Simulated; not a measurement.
# BCePd3, PBE: a self-consistent calculation at fixed positions

Program: an electronic-structure code (development build), plane waves with its own PAW datasets. The cell is a known structure type with other elements put in, then strained and with its atoms displaced. It was generated, and needn't be a real material.

## Input

Lengths are in Å, energies in eV and positions fractional. Keys for the starting density, mixing and convergence are left out.

```yaml
crystal:
  lattice:
    - [4.245303, -0.04036, -0.062637]
    - [-0.04036, 4.36745, 0.117622]
    - [-0.062637, 0.117622, 4.115047]
  atoms:
    - { symbol: B, position: [0.492926, 0.494996, 0.503154] }
    - { symbol: Ce, position: [0.997052, 0.985903, 0.004971] }
    - { symbol: Pd, position: [0.005694, 0.492264, 0.501614] }
    - { symbol: Pd, position: [0.507529, 0.009201, 0.496166] }
    - { symbol: Pd, position: [0.503204, 0.496874, 0.994801] }
kpoints:
  mp_grid: { grid: [4, 4, 5], shift: [0.0, 0.5, 0.5] }
magnetization:
  spin_polarized: false
scf:
  occupations: { method: fermi_dirac }
  lower_state_search: "off"
hamiltonian:
  pseudopotentials: { kind: paw }
  xc: pbe
basis:
  ecutwfc: 420
```

## Result

- Free energy: -27652.1869 eV per cell, -5530.4374 eV per atom (its zero depends on the PAW datasets)
- Energy extrapolated to zero smearing: -27652.0532 eV per cell
- Valence electrons: 69
- k-points at the start of the run: 40
- Spin: not polarised

Electrons near each atom are the smooth valence density's integral over a sphere (radii in Å: B 1.15, Ce 1.40, Pd 1.40). The spheres may overlap, only waves up to 11 Å⁻¹ are summed, and the values aren't ionic charges.

| Atom | Electrons |
|---|---|
| B 1 | 3.27 |
| Ce 2 | 9.43 |
| Pd 3 | 17.61 |
| Pd 4 | 17.56 |
| Pd 5 | 17.66 |

Long-wave Fourier components of the smooth valence density, as its integral over the cell times exp(-iG·r), in electrons:

| h k l | d, Å | Re | Im |
|---|---|---|---|
| 0 1 0 | 4.362 | -9.25 | -1.24 |
| 1 0 0 | 4.243 | -9.18 | 0.50 |
| 0 0 1 | 4.109 | -9.16 | 0.09 |
| 0 1 1 | 3.077 | -5.70 | 0.52 |
| 1 -1 0 | 3.068 | -5.71 | 0.10 |
| 1 1 0 | 3.015 | -5.72 | 1.69 |
| 1 0 -1 | 2.996 | -5.75 | 0.42 |
| 0 1 -1 | 2.912 | -5.78 | 2.35 |
| 1 0 1 | 2.910 | -5.75 | 0.10 |
| 1 -1 -1 | 2.532 | 32.0 | -1.76 |
| 1 1 1 | 2.451 | 30.9 | -0.28 |
| 1 1 -1 | 2.411 | 30.2 | -1.03 |
| 1 -1 1 | 2.391 | 29.9 | -0.90 |
| 0 2 0 | 2.181 | 27.6 | 0.58 |

This state isn't known to be the ground state.
